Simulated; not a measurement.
# Al4Th2, PBE: a self-consistent calculation at fixed positions

Program: an electronic-structure code (development build), plane waves with its own PAW datasets. The cell is strained, with displaced atoms. It was generated, and needn't be a real material.

## Input

Lengths are in Å, energies in eV and positions fractional. Keys for the starting density, mixing and convergence are left out.

```yaml
crystal:
  lattice:
    - [4.563593, 0.213507, 0.210402]
    - [-1.897328, 3.563612, 3.811667]
    - [2.296459, -3.71184, 4.157409]
  atoms:
    - { symbol: Al, position: [0.321247, 0.094736, 0.416931] }
    - { symbol: Al, position: [0.338646, 0.574915, 0.911918] }
    - { symbol: Al, position: [0.668934, 0.409955, 0.073625] }
    - { symbol: Al, position: [0.649274, 0.914697, 0.593818] }
    - { symbol: Th, position: [0.99288, 0.006714, 0.982331] }
    - { symbol: Th, position: [0.009879, 0.50398, 0.509629] }
kpoints:
  mp_grid: { grid: [5, 4, 3], shift: [0.0, 0.0, 0.0] }
magnetization:
  spin_polarized: false
scf:
  occupations: { method: tetrahedron }
  lower_state_search: "off"
hamiltonian:
  pseudopotentials: { kind: paw }
  xc: pbe
basis:
  ecutwfc: 420
```

## Result

- Free energy: -28618.9765 eV per cell, -4769.8294 eV per atom (its zero depends on the PAW datasets)
- Valence electrons: 36
- k-points at the start of the run: 31
- Spin: not polarised

Electrons near each atom are the smooth valence density's integral over a sphere (radii in Å: Al 1.40, Th 1.40). The spheres may overlap, only waves up to 11 Å⁻¹ are summed, and the values aren't ionic charges.

| Atom | Electrons |
|---|---|
| Al 1 | 2.28 |
| Al 2 | 2.31 |
| Al 3 | 2.31 |
| Al 4 | 2.27 |
| Th 5 | 8.55 |
| Th 6 | 8.55 |

Long-wave Fourier components of the smooth valence density, as the integral over the cell of the density times exp(-iG·r), in electrons:

| h k l | d, Å | Re | Im |
|---|---|---|---|
| 0 0 1 | 5.557 | 0.06 | 1.73 |
| 0 1 0 | 5.321 | -0.10 | -0.41 |
| 1 0 1 | 4.113 | -0.14 | 1.78 |
| 1 0 0 | 4.054 | 9.69 | -0.21 |
| 0 1 1 | 3.968 | 7.20 | -0.18 |
| 1 -1 0 | 3.777 | 0.08 | 0.72 |
| 0 1 -1 | 3.729 | 8.89 | -0.66 |
| 1 -1 1 | 3.713 | 8.61 | 0.47 |
| 1 1 1 | 2.932 | 8.09 | -0.07 |
| 1 0 2 | 2.862 | 7.39 | 0.31 |
| 1 1 0 | 2.860 | -0.01 | 0.23 |
| 1 0 -1 | 2.802 | 0.00 | -0.08 |
| 0 0 2 | 2.779 | 6.80 | 0.32 |
| 1 -1 -1 | 2.748 | 6.65 | 0.02 |

This state isn't known to be the ground state.
